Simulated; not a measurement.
# Au4Br4S4Cu4, PBE: a self-consistent calculation at fixed positions

Program: an electronic-structure code (development build), plane waves with its own PAW datasets. The cell is a known structure type with other elements put in, at an estimated volume. It was generated, and needn't be a real material.

## Input

Lengths are in Å, energies in eV and positions fractional. Keys for the starting density, mixing and convergence are left out.

```yaml
crystal:
  lattice:
    - [9.852671, 0.0, 0.0]
    - [0.0, 9.040376, 0.0]
    - [0.0, 0.0, 4.073386]
  atoms:
    - { symbol: Au, position: [0.25, 0.22347, 0.5] }
    - { symbol: Au, position: [0.75, 0.77653, 0.5] }
    - { symbol: Br, position: [0.25, 0.9779, 0.0] }
    - { symbol: Br, position: [0.75, 0.0221, 0.0] }
    - { symbol: Au, position: [0.5, 0.5, 0.5] }
    - { symbol: Au, position: [0.0, 0.5, 0.5] }
    - { symbol: S, position: [0.4852, 0.2428, 0.5] }
    - { symbol: S, position: [0.5148, 0.7572, 0.5] }
    - { symbol: S, position: [0.9852, 0.7572, 0.5] }
    - { symbol: S, position: [0.0148, 0.2428, 0.5] }
    - { symbol: Br, position: [0.25, 0.5371, 0.0] }
    - { symbol: Br, position: [0.75, 0.4629, 0.0] }
    - { symbol: Cu, position: [0.5758, 0.2064, 0.0], spin: 1.0 }
    - { symbol: Cu, position: [0.4242, 0.7936, 0.0], spin: 1.0 }
    - { symbol: Cu, position: [0.0758, 0.7936, 0.0], spin: 1.0 }
    - { symbol: Cu, position: [0.9242, 0.2064, 0.0], spin: 1.0 }
kpoints:
  mp_grid: { grid: [2, 2, 5], shift: [0.0, 0.5, 0.5] }
magnetization:
  spin_polarized: true
scf:
  occupations: { method: fermi_dirac }
hamiltonian:
  pseudopotentials: { kind: paw }
  xc: pbe
basis:
  ecutwfc: 420
```

## Result

- Free energy: -93840.5537 eV per cell, -5865.0346 eV per atom (its zero depends on the PAW datasets)
- Energy extrapolated to zero smearing: -93840.3141 eV per cell
- Valence electrons: 204
- k-points at the start of the run: 6
- Spin: collinear, with every site's spin moment under 0.01 μB

Electrons near each atom are the smooth valence density's integral over a sphere (radii in Å: Au 1.40, Br 1.40, S 1.32, Cu 1.40). The spheres may overlap, only waves up to 11 Å⁻¹ are summed, and the values aren't ionic charges.

| Atom | Electrons |
|---|---|
| Au 1 | 17.85 |
| Au 2 | 17.85 |
| Br 3 | 6.11 |
| Br 4 | 6.11 |
| Au 5 | 17.81 |
| Au 6 | 17.81 |
| S 7 | 5.58 |
| S 8 | 5.58 |
| S 9 | 5.58 |
| S 10 | 5.58 |
| Br 11 | 5.93 |
| Br 12 | 5.93 |
| Cu 13 | 18.55 |
| Cu 14 | 18.55 |
| Cu 15 | 18.55 |
| Cu 16 | 18.55 |

Long-wave Fourier components of the smooth valence density, as its integral over the cell times exp(-iG·r), in electrons:

| h k l | d, Å | Re | Im |
|---|---|---|---|
| 0 1 0 | 9.040 | -8.88 | 0.00 |
| 1 1 0 | 6.661 | 0.25 | 0.00 |
| 1 -1 0 | 6.661 | -0.25 | 0.00 |
| 2 0 0 | 4.926 | 36.3 | 0.00 |
| 0 2 0 | 4.520 | -54.0 | 0.00 |
| 2 1 0 | 4.326 | -23.6 | 0.00 |
| 2 -1 0 | 4.326 | -23.6 | 0.00 |
| 1 2 0 | 4.109 | 4.42 | 0.00 |
| 1 -2 0 | 4.109 | -4.42 | 0.00 |
| 0 0 1 | 4.073 | 9.12 | 0.00 |
| 0 1 1 | 3.714 | 39.3 | 0.00 |
| 0 1 -1 | 3.714 | 39.3 | 0.00 |
| 1 1 1 | 3.475 | 56.8 | 0.00 |
| 1 1 -1 | 3.475 | 56.8 | 0.00 |

This state isn't known to be the ground state.
